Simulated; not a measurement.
# Tb2Bi4Cl2O8, PBE: a self-consistent calculation at fixed positions

Program: an electronic-structure code (development build), plane waves with its own PAW datasets. The cell is strained, with displaced atoms. It was generated, and needn't be a real material.

## Input

Lengths are in Å, energies in eV and positions fractional. Keys for the starting density, mixing and convergence are left out.

```yaml
crystal:
  lattice:
    - [7.70563, -0.056673, 0.066048]
    - [-0.028337, 3.861142, -0.117132]
    - [0.076198, -0.270265, 9.189142]
  atoms:
    - { symbol: Tb, position: [0.004614, 0.001833, 0.994983], spin: 6.0 }
    - { symbol: Tb, position: [0.493895, 0.99945, 0.996563], spin: -6.0 }
    - { symbol: Bi, position: [0.247656, 0.52961, 0.736947] }
    - { symbol: Bi, position: [0.757831, 0.5105, 0.717425] }
    - { symbol: Bi, position: [0.251224, 0.51728, 0.271001] }
    - { symbol: Bi, position: [0.746125, 0.518423, 0.280146] }
    - { symbol: Cl, position: [0.012988, 0.988297, 0.509099] }
    - { symbol: Cl, position: [0.507935, 0.017597, 0.488166] }
    - { symbol: O, position: [0.257787, 0.991905, 0.844682] }
    - { symbol: O, position: [0.750232, 0.038022, 0.838495] }
    - { symbol: O, position: [0.000685, 0.50199, 0.846183] }
    - { symbol: O, position: [0.497234, 0.519993, 0.846805] }
    - { symbol: O, position: [0.253007, 0.991852, 0.160091] }
    - { symbol: O, position: [0.745098, 0.992594, 0.162335] }
    - { symbol: O, position: [0.004963, 0.482533, 0.15572] }
    - { symbol: O, position: [0.503548, 0.505244, 0.171243] }
kpoints:
  mp_grid: { grid: [3, 5, 2], shift: [0.5, 0.5, 0.5] }
magnetization:
  spin_polarized: true
scf:
  occupations: { method: methfessel_paxton, width: 0.0532 }
hamiltonian:
  pseudopotentials: { kind: paw }
  xc: pbe
basis:
  ecutwfc: 420
```

## Result

- Free energy: -76182.8653 eV per cell, -4761.4291 eV per atom (its zero depends on the PAW datasets)
- Energy extrapolated to zero smearing: -76182.8653 eV per cell
- Valence electrons: 160
- k-points at the start of the run: 15
- Spin: collinear
- Total spin moment of the cell: about 0.0 μB

Electrons near each atom are the smooth valence density's integral over a sphere (radii in Å: Tb 1.40, Bi 1.40, Cl 1.28, O 0.95). The spheres may overlap, only waves up to 11 Å⁻¹ are summed, and the values aren't ionic charges. The spin moments are the program's own, from other spheres that don't overlap.

| Atom | Electrons | Spin moment, μB |
|---|---|---|
| Tb 1 | 16.76 | 5.82 |
| Tb 2 | 16.78 | -5.81 |
| Bi 3 | 12.96 | 0.00 |
| Bi 4 | 12.69 | 0.00 |
| Bi 5 | 12.86 | 0.00 |
| Bi 6 | 12.78 | 0.00 |
| Cl 7 | 6.18 | 0.00 |
| Cl 8 | 6.18 | 0.00 |
| O 9 | 5.79 | 0.00 |
| O 10 | 5.68 | 0.00 |
| O 11 | 5.74 | 0.01 |
| O 12 | 5.71 | -0.01 |
| O 13 | 5.73 | 0.00 |
| O 14 | 5.68 | 0.00 |
| O 15 | 5.70 | 0.02 |
| O 16 | 5.73 | -0.01 |

Long-wave Fourier components of the smooth valence density, as its integral over the cell times exp(-iG·r), in electrons:

| h k l | d, Å | Re | Im |
|---|---|---|---|
| 0 0 1 | 9.176 | 39.2 | 0.28 |
| 1 0 0 | 7.704 | -0.17 | -1.54 |
| 1 0 1 | 5.948 | 0.27 | -1.00 |
| 1 0 -1 | 5.854 | -0.09 | -5.74 |
| 0 0 2 | 4.588 | -19.2 | 3.22 |
| 1 0 2 | 3.970 | 2.11 | -2.27 |
| 1 0 -2 | 3.914 | -0.55 | 1.35 |
| 0 1 0 | 3.856 | -2.02 | 4.15 |
| 2 0 0 | 3.852 | -2.25 | -0.66 |
| 0 1 -1 | 3.633 | 23.1 | -1.40 |
| 2 0 1 | 3.573 | 21.3 | 1.71 |
| 2 0 -1 | 3.531 | 25.1 | 0.88 |
| 0 1 1 | 3.481 | 22.7 | 0.22 |
| 1 -1 0 | 3.467 | -3.25 | -0.37 |

This state isn't known to be the ground state. An open f shell has many self-consistent states, and a run often ends in a higher one.
